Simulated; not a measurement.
# HgPb3As2B6Cl4, a composed functional: a self-consistent calculation at fixed positions

Program: an electronic-structure code (development build), plane waves with its own PAW datasets. The cell is a crystal's, with a point defect. It was generated, and needn't be a real material.

## Input

Lengths are in Å, energies in eV and positions fractional. Keys for the starting density, mixing and convergence are left out.

```yaml
crystal:
  lattice:
    - [6.465643, -0.136051, 0.182553]
    - [-0.117267, 5.332859, -0.069297]
    - [0.151759, -0.114174, 9.098353]
  atoms:
    - { symbol: Hg, position: [0.288609, 0.260679, 0.449924] }
    - { symbol: Pb, position: [0.708081, 0.771823, 0.558494] }
    - { symbol: Pb, position: [0.527159, 0.245642, 0.840439] }
    - { symbol: Pb, position: [0.4718, 0.758344, 0.163024] }
    - { symbol: As, position: [0.77597, 0.262139, 0.313435] }
    - { symbol: As, position: [0.225231, 0.741166, 0.690386] }
    - { symbol: B, position: [0.722639, 0.25192, 0.106833] }
    - { symbol: B, position: [0.256307, 0.742923, 0.882471] }
    - { symbol: B, position: [0.592459, 0.011563, 0.365763] }
    - { symbol: B, position: [0.399724, 0.495689, 0.643266] }
    - { symbol: B, position: [0.409377, 0.995817, 0.645543] }
    - { symbol: B, position: [0.590167, 0.487095, 0.344691] }
    - { symbol: Cl, position: [0.24341, 0.246807, 0.086284] }
    - { symbol: Cl, position: [0.751796, 0.741268, 0.907016] }
    - { symbol: Cl, position: [0.888041, 0.243776, 0.662144] }
    - { symbol: Cl, position: [0.108264, 0.752947, 0.3456] }
kpoints:
  mp_grid: { grid: [3, 4, 2], shift: [0.0, 0.5, 0.5] }
magnetization:
  spin_polarized: false
scf:
  occupations: { method: fermi_dirac }
  lower_state_search: "off"
hamiltonian:
  pseudopotentials: { kind: paw }
  xc: { exchange: rpw86, correlation: none }
total_charge: -2
basis:
  ecutwfc: 420
```

## Result

- Free energy: -64203.8421 eV per cell, -4012.7401 eV per atom (its zero depends on the PAW datasets)
- Energy extrapolated to zero smearing: -64203.7294 eV per cell
- Valence electrons: 140
- k-points at the start of the run: 12
- Spin: not polarised

Electrons near each atom are the smooth valence density's integral over a sphere (radii in Å: Hg 1.40, Pb 1.40, As 1.40, B 1.15, Cl 1.28). The spheres may overlap, only waves up to 11 Å⁻¹ are summed, and the values aren't ionic charges.

| Atom | Electrons |
|---|---|
| Hg 1 | 18.69 |
| Pb 2 | 12.19 |
| Pb 3 | 12.10 |
| Pb 4 | 12.07 |
| As 5 | 15.14 |
| As 6 | 15.25 |
| B 7 | 2.50 |
| B 8 | 2.74 |
| B 9 | 3.03 |
| B 10 | 3.06 |
| B 11 | 3.05 |
| B 12 | 3.11 |
| Cl 13 | 6.25 |
| Cl 14 | 6.26 |
| Cl 15 | 6.30 |
| Cl 16 | 6.27 |

Long-wave Fourier components of the smooth valence density, as its integral over the cell times exp(-iG·r), in electrons:

| h k l | d, Å | Re | Im |
|---|---|---|---|
| 0 0 1 | 9.088 | -25.7 | -0.68 |
| 1 0 0 | 6.457 | -25.7 | -5.95 |
| 1 0 1 | 5.377 | -0.23 | 5.82 |
| 0 1 0 | 5.328 | -0.45 | -6.17 |
| 1 0 -1 | 5.158 | -12.7 | 4.93 |
| 0 1 -1 | 4.645 | 14.0 | 4.63 |
| 0 1 1 | 4.549 | -13.6 | 6.34 |
| 0 0 2 | 4.544 | -7.21 | 3.54 |
| 1 -1 0 | 4.198 | -4.12 | 0.35 |
| 1 1 0 | 4.027 | 2.31 | 3.38 |
| 1 -1 1 | 3.882 | 1.98 | -2.68 |
| 1 0 2 | 3.796 | -8.49 | -5.09 |
| 1 -1 -1 | 3.744 | -15.1 | 0.17 |
| 1 1 1 | 3.695 | -5.85 | -2.32 |

This state isn't known to be the ground state.
